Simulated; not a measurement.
# Sn2ZnNa6, r2SCAN: a self-consistent calculation at fixed positions

Program: an electronic-structure code (development build), plane waves with its own PAW datasets. The cell is a slab in vacuum. It was generated, and needn't be a real material.

## Input

Lengths are in Å, energies in eV and positions fractional. Keys for the starting density, mixing and convergence are left out.

```yaml
crystal:
  lattice:
    - [9.311171, 0.0, 0.0]
    - [0.077153, 5.395183, 0.0]
    - [0.0, 0.0, 20.971851]
  atoms:
    - { symbol: Sn, position: [0.785737, 0.096743, 0.4956219] }
    - { symbol: Sn, position: [0.304481, 0.581752, 0.59469481] }
    - { symbol: Zn, position: [0.008191, 0.087646, 0.4182181] }
    - { symbol: Na, position: [0.723681, 0.578495, 0.40530519] }
    - { symbol: Na, position: [0.293257, 0.607709, 0.43367245] }
    - { symbol: Na, position: [0.120927, 0.08614, 0.56140722] }
    - { symbol: Na, position: [0.973257, 0.578166, 0.53384337] }
    - { symbol: Na, position: [0.451456, 0.08696, 0.49735486] }
    - { symbol: Na, position: [0.673142, 0.577469, 0.57700718] }
kpoints:
  mp_grid: { grid: [2, 4, 1], shift: [0.5, 0.5, 0.0] }
magnetization:
  spin_polarized: false
scf:
  occupations: { method: fermi_dirac }
  lower_state_search: "off"
hamiltonian:
  pseudopotentials: { kind: paw }
  xc: r2scan
efield:
  axis: 3
  dipole_correction: true
  amplitude: -0.198
basis:
  ecutwfc: 500
```

## Result

- Free energy: -24332.8723 eV per cell, -2703.6525 eV per atom (its zero depends on the PAW datasets)
- Energy extrapolated to zero smearing: -24332.7691 eV per cell
- Valence electrons: 94
- k-points at the start of the run: 4
- Spin: not polarised

Electrons near each atom are the smooth valence density's integral over a sphere (radii in Å: Sn 1.40, Zn 1.40, Na 1.40). The spheres may overlap, only waves up to 11 Å⁻¹ are summed, and the values aren't ionic charges.

| Atom | Electrons |
|---|---|
| Sn 1 | 12.25 |
| Sn 2 | 12.09 |
| Zn 3 | 10.96 |
| Na 4 | 8.16 |
| Na 5 | 8.19 |
| Na 6 | 8.25 |
| Na 7 | 8.27 |
| Na 8 | 8.22 |
| Na 9 | 8.18 |

Long-wave Fourier components of the smooth valence density, as its integral over the cell times exp(-iG·r), in electrons:

| h k l | d, Å | Re | Im |
|---|---|---|---|
| 0 0 1 | 20.972 | -84.9 | 2.31 |
| 0 0 2 | 10.486 | 61.1 | -3.84 |
| 1 0 0 | 9.310 | 8.82 | 0.42 |
| 1 0 1 | 8.509 | -1.51 | -5.70 |
| 1 0 -1 | 8.509 | -15.0 | 2.67 |
| 0 0 3 | 6.991 | -30.6 | 4.45 |
| 1 0 2 | 6.962 | -3.62 | 10.4 |
| 1 0 -2 | 6.962 | 16.8 | -1.96 |
| 1 0 3 | 5.590 | 4.93 | -12.0 |
| 1 0 -3 | 5.590 | -12.8 | -2.43 |
| 0 1 0 | 5.395 | -4.84 | 1.28 |
| 0 0 4 | 5.243 | 2.69 | -4.63 |
| 0 1 1 | 5.225 | -0.91 | -6.16 |
| 0 1 -1 | 5.225 | 5.30 | 6.50 |

This state isn't known to be the ground state.
